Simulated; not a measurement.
# Fe2Se8Lu4, r2SCAN: a self-consistent calculation at fixed positions

Program: an electronic-structure code (development build), plane waves with its own PAW datasets. The cell is a known structure type with other elements put in, then strained and with its atoms displaced. It was generated, and needn't be a real material.

## Input

Lengths are in Å, energies in eV and positions fractional. Keys for the starting density, mixing and convergence are left out.

```yaml
crystal:
  lattice:
    - [0.005789, 5.874328, 5.907724]
    - [5.727504, 0.119611, 5.793902]
    - [5.632253, 5.665256, 0.214862]
  atoms:
    - { symbol: Fe, position: [0.023473, 0.976737, 0.984153] }
    - { symbol: Fe, position: [0.249894, 0.265323, 0.240491] }
    - { symbol: Se, position: [0.373696, 0.383526, 0.363805] }
    - { symbol: Se, position: [0.349825, 0.890533, 0.86091] }
    - { symbol: Se, position: [0.370137, 0.382149, 0.899122] }
    - { symbol: Se, position: [0.902651, 0.386507, 0.843926] }
    - { symbol: Se, position: [0.875796, 0.365891, 0.391808] }
    - { symbol: Se, position: [0.870892, 0.87546, 0.881475] }
    - { symbol: Se, position: [0.388229, 0.869769, 0.381481] }
    - { symbol: Se, position: [0.888466, 0.885989, 0.360659] }
    - { symbol: Lu, position: [0.631081, 0.638053, 0.613514] }
    - { symbol: Lu, position: [0.136737, 0.633843, 0.613583] }
    - { symbol: Lu, position: [0.625307, 0.610669, 0.139254] }
    - { symbol: Lu, position: [0.634528, 0.121089, 0.624288] }
kpoints:
  mp_grid: { grid: [3, 3, 3], shift: [0.5, 0.5, 0.5] }
magnetization:
  spin_polarized: false
scf:
  occupations: { method: fermi_dirac, width: 0.1042 }
  lower_state_search: "off"
hamiltonian:
  pseudopotentials: { kind: paw }
  xc: r2scan
basis:
  ecutwfc: 500
```

## Result

- Free energy: -111786.9125 eV per cell, -7984.7795 eV per atom (its zero depends on the PAW datasets)
- Energy extrapolated to zero smearing: -111786.6811 eV per cell
- Valence electrons: 260
- k-points at the start of the run: 14
- Spin: not polarised

Electrons near each atom are the smooth valence density's integral over a sphere (radii in Å: Fe 1.40, Se 1.40, Lu 1.40). The spheres may overlap, only waves up to 11 Å⁻¹ are summed, and the values aren't ionic charges.

| Atom | Electrons |
|---|---|
| Fe 1 | 15.52 |
| Fe 2 | 15.50 |
| Se 3 | 15.13 |
| Se 4 | 15.21 |
| Se 5 | 15.20 |
| Se 6 | 15.08 |
| Se 7 | 15.13 |
| Se 8 | 15.12 |
| Se 9 | 15.15 |
| Se 10 | 15.13 |
| Lu 11 | 22.74 |
| Lu 12 | 22.73 |
| Lu 13 | 22.70 |
| Lu 14 | 22.71 |

Long-wave Fourier components of the smooth valence density, as its integral over the cell times exp(-iG·r), in electrons:

| h k l | d, Å | Re | Im |
|---|---|---|---|
| 1 1 1 | 6.721 | -13.4 | -11.2 |
| 1 0 0 | 6.712 | -13.3 | 11.9 |
| 0 1 0 | 6.538 | -17.2 | 20.1 |
| 0 0 1 | 6.393 | -21.0 | 15.3 |
| 1 1 0 | 5.736 | 3.10 | 1.69 |
| 1 0 1 | 5.702 | 2.41 | -1.08 |
| 0 1 1 | 5.676 | -0.56 | 4.25 |
| 2 1 1 | 4.165 | 26.1 | -11.3 |
| 1 2 1 | 4.072 | 25.1 | 2.90 |
| 1 -1 0 | 4.056 | 25.7 | 0.81 |
| 1 0 -1 | 3.998 | 25.1 | -13.7 |
| 1 1 2 | 3.990 | 25.5 | 8.25 |
| 0 1 -1 | 3.932 | 25.7 | -9.13 |
| 2 2 1 | 3.522 | 31.3 | -44.1 |

This state isn't known to be the ground state.
